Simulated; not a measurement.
# Sb4Sn2Bi4, HSE06: a self-consistent calculation at fixed positions

Program: an electronic-structure code (development build), plane waves with its own PAW datasets. The cell is a known structure type with other elements put in, at an estimated volume. It was generated, and needn't be a real material.

## Input

Lengths are in Å, energies in eV and positions fractional. Keys for the starting density, mixing and convergence are left out.

```yaml
crystal:
  lattice:
    - [0.0, 0.0, 6.824195]
    - [7.192739, -3.794873, 3.412098]
    - [7.192739, 3.794873, -3.412098]
  atoms:
    - { symbol: Sb, position: [0.34, 0.0129, 0.6929] }
    - { symbol: Sb, position: [0.66, 0.9871, 0.3071] }
    - { symbol: Sb, position: [0.16, 0.6929, 0.0129] }
    - { symbol: Sb, position: [0.84, 0.3071, 0.9871] }
    - { symbol: Sn, position: [0.25, 0.5, 0.5] }
    - { symbol: Sn, position: [0.75, 0.5, 0.5] }
    - { symbol: Bi, position: [0.3252, 0.773, 0.4234] }
    - { symbol: Bi, position: [0.6748, 0.227, 0.5766] }
    - { symbol: Bi, position: [0.1748, 0.4234, 0.773] }
    - { symbol: Bi, position: [0.8252, 0.5766, 0.227] }
kpoints:
  mp_grid: { grid: [2, 2, 2], shift: [0, 0, 0] }
magnetization:
  spin_polarized: false
scf:
  occupations: { method: fermi_dirac }
hamiltonian:
  pseudopotentials: { kind: paw }
  xc: hse06
basis:
  ecutwfc: 420
```

## Result

The hybrid ran on the mesh above. Its free energy and density were then corrected to a 4×3×3 mesh, by adding the change that a PBE run showed between the two meshes.

- Free energy: -87600.6117 eV per cell, -8760.0612 eV per atom (its zero depends on the PAW datasets)
- Valence electrons: 148
- k-points at the start of the run: 5
- Spin: not polarised

Electrons near each atom are the smooth valence density's integral over a sphere (radii in Å: Sb 1.40, Sn 1.40, Bi 1.40). The spheres may overlap, only waves up to 11 Å⁻¹ are summed, and the values aren't ionic charges.

| Atom | Electrons |
|---|---|
| Sb 1 | 12.75 |
| Sb 2 | 12.75 |
| Sb 3 | 12.75 |
| Sb 4 | 12.75 |
| Sn 5 | 12.74 |
| Sn 6 | 12.74 |
| Bi 7 | 12.96 |
| Bi 8 | 12.96 |
| Bi 9 | 12.96 |
| Bi 10 | 12.96 |

Long-wave Fourier components of the smooth valence density, as its integral over the cell times exp(-iG·r), in electrons:

| h k l | d, Å | Re | Im |
|---|---|---|---|
| 0 1 1 | 7.193 | 27.6 | 0.00 |
| 0 0 1 | 6.713 | -26.6 | 0.00 |
| 0 1 0 | 6.713 | -26.6 | 0.00 |
| 1 0 -2 | 4.146 | 0.65 | 0.00 |
| 1 2 0 | 4.146 | -0.65 | 0.00 |
| 1 -1 -1 | 4.146 | -0.65 | 0.00 |
| 1 1 1 | 4.146 | 0.65 | 0.00 |
| 0 1 2 | 4.054 | -36.6 | 0.00 |
| 0 2 1 | 4.054 | -36.6 | 0.00 |
| 0 1 -1 | 3.795 | -21.1 | 0.00 |
| 0 2 2 | 3.596 | -44.4 | 0.00 |
| 2 1 -1 | 3.412 | 56.4 | 0.00 |
| 0 0 2 | 3.356 | 15.5 | 0.00 |
| 0 2 0 | 3.356 | 15.5 | 0.00 |

This state isn't known to be the ground state.
